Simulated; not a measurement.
# As2Se4, Hartree-Fock: a self-consistent calculation at fixed positions

Program: an electronic-structure code (development build), plane waves with its own PAW datasets. The cell is a known structure type with other elements put in, then strained and with its atoms displaced. It was generated, and needn't be a real material.

## Input

Lengths are in Å, energies in eV and positions fractional. Keys for the starting density, mixing and convergence are left out.

```yaml
crystal:
  lattice:
    - [3.704197, -0.026907, -0.012174]
    - [-0.026907, 3.822942, -0.051466]
    - [-0.034648, -0.146473, 10.645379]
  atoms:
    - { symbol: As, position: [0.238997, 0.707167, 0.259744] }
    - { symbol: As, position: [0.692896, 0.321964, 0.749064] }
    - { symbol: Se, position: [0.117278, 0.26335, 0.364973] }
    - { symbol: Se, position: [0.294458, 0.206113, 0.889] }
    - { symbol: Se, position: [0.69404, 0.763855, 0.58021] }
    - { symbol: Se, position: [0.774056, 0.713192, 0.121022] }
kpoints:
  mp_grid: { grid: [3, 3, 1], shift: [0, 0, 0] }
magnetization:
  spin_polarized: false
scf:
  occupations: { method: fermi_dirac }
hamiltonian:
  pseudopotentials: { kind: paw }
  xc: hf
basis:
  ecutwfc: 420
```

## Result

The hybrid ran on the mesh above. Its free energy and density were then corrected to a 5×5×2 mesh, by adding the change that a PBE run showed between the two meshes.

- Free energy: -31347.3017 eV per cell, -5224.5503 eV per atom (its zero depends on the PAW datasets)
- Valence electrons: 94
- k-points at the start of the run: 5
- Spin: not polarised

Electrons near each atom are the smooth valence density's integral over a sphere (radii in Å: As 1.40, Se 1.40). The spheres may overlap, only waves up to 11 Å⁻¹ are summed, and the values aren't ionic charges.

| Atom | Electrons |
|---|---|
| As 1 | 14.47 |
| As 2 | 13.95 |
| Se 3 | 15.31 |
| Se 4 | 15.22 |
| Se 5 | 14.88 |
| Se 6 | 15.04 |

Long-wave Fourier components of the smooth valence density, as its integral over the cell times exp(-iG·r), in electrons:

| h k l | d, Å | Re | Im |
|---|---|---|---|
| 0 0 1 | 10.642 | -1.71 | -4.70 |
| 0 0 2 | 5.321 | -16.5 | 3.27 |
| 0 1 0 | 3.822 | -7.32 | 0.60 |
| 1 0 0 | 3.704 | 0.17 | 2.77 |
| 0 1 -1 | 3.628 | -20.5 | -7.15 |
| 0 1 1 | 3.566 | 21.3 | -0.29 |
| 0 0 3 | 3.547 | -2.38 | 6.69 |
| 1 0 -1 | 3.506 | 13.2 | 12.4 |
| 1 0 1 | 3.491 | -20.1 | -20.3 |
| 0 1 -2 | 3.145 | -32.5 | 1.97 |
| 0 1 2 | 3.065 | 48.0 | 8.77 |
| 1 0 -2 | 3.050 | -39.7 | -0.92 |
| 1 0 2 | 3.030 | 37.7 | 12.2 |
| 1 -1 0 | 2.679 | 17.4 | -1.67 |

This state isn't known to be the ground state.
